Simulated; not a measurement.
# Pt2Tl4, PBE: a self-consistent calculation at fixed positions

Program: an electronic-structure code (development build), plane waves with its own PAW datasets. The cell is strained, with displaced atoms. It was generated, and needn't be a real material.

## Input

Lengths are in Å, energies in eV and positions fractional. Keys for the starting density, mixing and convergence are left out.

```yaml
crystal:
  lattice:
    - [0.010692, 0.056153, 5.524633]
    - [3.315624, -3.355799, 2.734452]
    - [3.40246, 3.453327, -2.721345]
  atoms:
    - { symbol: Pt, position: [0.294679, 0.951342, 0.011302] }
    - { symbol: Pt, position: [0.754159, 0.996849, 0.949924] }
    - { symbol: Tl, position: [0.62798, 0.446255, 0.815481] }
    - { symbol: Tl, position: [0.235598, 0.173687, 0.540301] }
    - { symbol: Tl, position: [0.378792, 0.497541, 0.146278] }
    - { symbol: Tl, position: [0.915206, 0.831879, 0.588763] }
kpoints:
  mp_grid: { grid: [4, 4, 4], shift: [0.0, 0.0, 0.5] }
magnetization:
  spin_polarized: false
scf:
  occupations: { method: fermi_dirac }
  lower_state_search: "off"
hamiltonian:
  pseudopotentials: { kind: paw }
  xc: pbe
basis:
  ecutwfc: 420
```

## Result

- Free energy: -70818.3215 eV per cell, -11803.0536 eV per atom (its zero depends on the PAW datasets)
- Energy extrapolated to zero smearing: -70818.2865 eV per cell
- Valence electrons: 88
- k-points at the start of the run: 32
- Spin: not polarised

Electrons near each atom are the smooth valence density's integral over a sphere (radii in Å: Pt 1.40, Tl 1.40). The spheres may overlap, only waves up to 11 Å⁻¹ are summed, and the values aren't ionic charges.

| Atom | Electrons |
|---|---|
| Pt 1 | 17.20 |
| Pt 2 | 17.41 |
| Tl 3 | 11.63 |
| Tl 4 | 11.46 |
| Tl 5 | 11.51 |
| Tl 6 | 11.66 |

Long-wave Fourier components of the smooth valence density, as its integral over the cell times exp(-iG·r), in electrons:

| h k l | d, Å | Re | Im |
|---|---|---|---|
| 0 0 1 | 4.870 | 20.6 | 12.4 |
| 0 1 0 | 4.732 | 18.7 | 1.12 |
| 1 0 0 | 4.346 | -7.87 | -3.72 |
| 1 1 0 | 4.273 | 7.31 | 6.55 |
| 1 1 -1 | 4.261 | 15.4 | -1.70 |
| 1 0 -1 | 4.259 | -1.08 | -0.62 |
| 0 1 -1 | 3.431 | 8.06 | -1.69 |
| 0 1 1 | 3.358 | 9.15 | 8.97 |
| 2 1 -1 | 2.762 | 0.85 | -1.23 |
| 1 0 1 | 2.721 | -23.3 | 5.18 |
| 1 1 1 | 2.684 | 9.97 | -0.72 |
| 1 1 -2 | 2.675 | -11.7 | -3.61 |
| 1 -1 0 | 2.668 | 12.7 | -5.03 |
| 1 0 -2 | 2.657 | 18.6 | -3.92 |

This state isn't known to be the ground state.
